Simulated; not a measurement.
# Si2Mn2Gd, PBE +U: a self-consistent calculation at fixed positions

Program: an electronic-structure code (development build), plane waves with its own PAW datasets. The cell is a known structure type with other elements put in, at an estimated volume. It was generated, and needn't be a real material.

## Input

Lengths are in Å, energies in eV and positions fractional. Keys for the starting density, mixing and convergence are left out.

```yaml
crystal:
  lattice:
    - [0.0, 4.12840042, 0.0]
    - [4.12840042, 0.0, 0.0]
    - [2.06420021, 2.06420021, -5.01909866]
  atoms:
    - { symbol: Si, position: [0.375, 0.375, 0.25] }
    - { symbol: Si, position: [0.625, 0.625, 0.75] }
    - { symbol: Mn, position: [0.75, 0.25, 0.5] }
    - { symbol: Mn, position: [0.25, 0.75, 0.5] }
    - { symbol: Gd, position: [0.0, 0.0, 0.0] }
kpoints:
  mp_grid: { grid: [5, 5, 4], shift: [0.5, 0.5, 0.0] }
magnetization:
  spin_polarized: true
scf:
  occupations: { method: methfessel_paxton, width: 0.0103 }
hamiltonian:
  pseudopotentials: { kind: paw }
  xc: pbe
  hubbard:
    projectors: all-electron-ortho-atomic
    sites: [{ species: Gd, l: f, u_eff: 2.43 }]
basis:
  ecutwfc: 420
```

## Result

- Free energy: -18404.1407 eV per cell, -3680.8281 eV per atom (its zero depends on the PAW datasets)
- Energy extrapolated to zero smearing: -18404.1407 eV per cell
- Valence electrons: 56
- k-points at the start of the run: 33
- Spin: collinear
- Total spin moment of the cell: about 3.3 μB

Electrons near each atom are the smooth valence density's integral over a sphere (radii in Å: Si 1.40, Mn 1.40, Gd 1.40). The spheres may overlap, only waves up to 11 Å⁻¹ are summed, and the values aren't ionic charges. The spin moments are the program's own, from other spheres that don't overlap.

| Atom | Electrons | Spin moment, μB |
|---|---|---|
| Si 1 | 3.64 | 0.06 |
| Si 2 | 3.64 | 0.06 |
| Mn 3 | 14.64 | -1.94 |
| Mn 4 | 14.64 | -1.94 |
| Gd 5 | 15.67 | 7.10 |

Eigenvalues of the Hubbard occupation matrices (spin up; spin down):

- Gd 5 4f: 1.00 1.00 1.00 1.00 1.00 1.00 1.00; 0.01 0.01 0.01 0.01 0.01 0.01 0.01

Long-wave Fourier components of the smooth valence density, as its integral over the cell times exp(-iG·r), in electrons:

| h k l | d, Å | Re | Im |
|---|---|---|---|
| 0 0 1 | 5.019 | -11.7 | 0.00 |
| 0 1 0 | 3.818 | 9.80 | 0.00 |
| 0 1 1 | 3.818 | 9.80 | 0.00 |
| 1 0 0 | 3.818 | 9.80 | 0.00 |
| 1 0 1 | 3.818 | 9.80 | 0.00 |
| 1 1 1 | 2.919 | -8.37 | 0.00 |
| 1 -1 0 | 2.919 | -8.37 | 0.00 |
| 0 1 2 | 2.599 | 9.98 | 0.00 |
| 0 1 -1 | 2.599 | 9.98 | 0.00 |
| 1 0 2 | 2.599 | 9.98 | 0.00 |
| 1 0 -1 | 2.599 | 9.98 | 0.00 |
| 1 1 0 | 2.523 | 27.1 | 0.00 |
| 1 1 2 | 2.523 | 27.1 | 0.00 |
| 1 -1 1 | 2.523 | 27.1 | 0.00 |

This state isn't known to be the ground state.
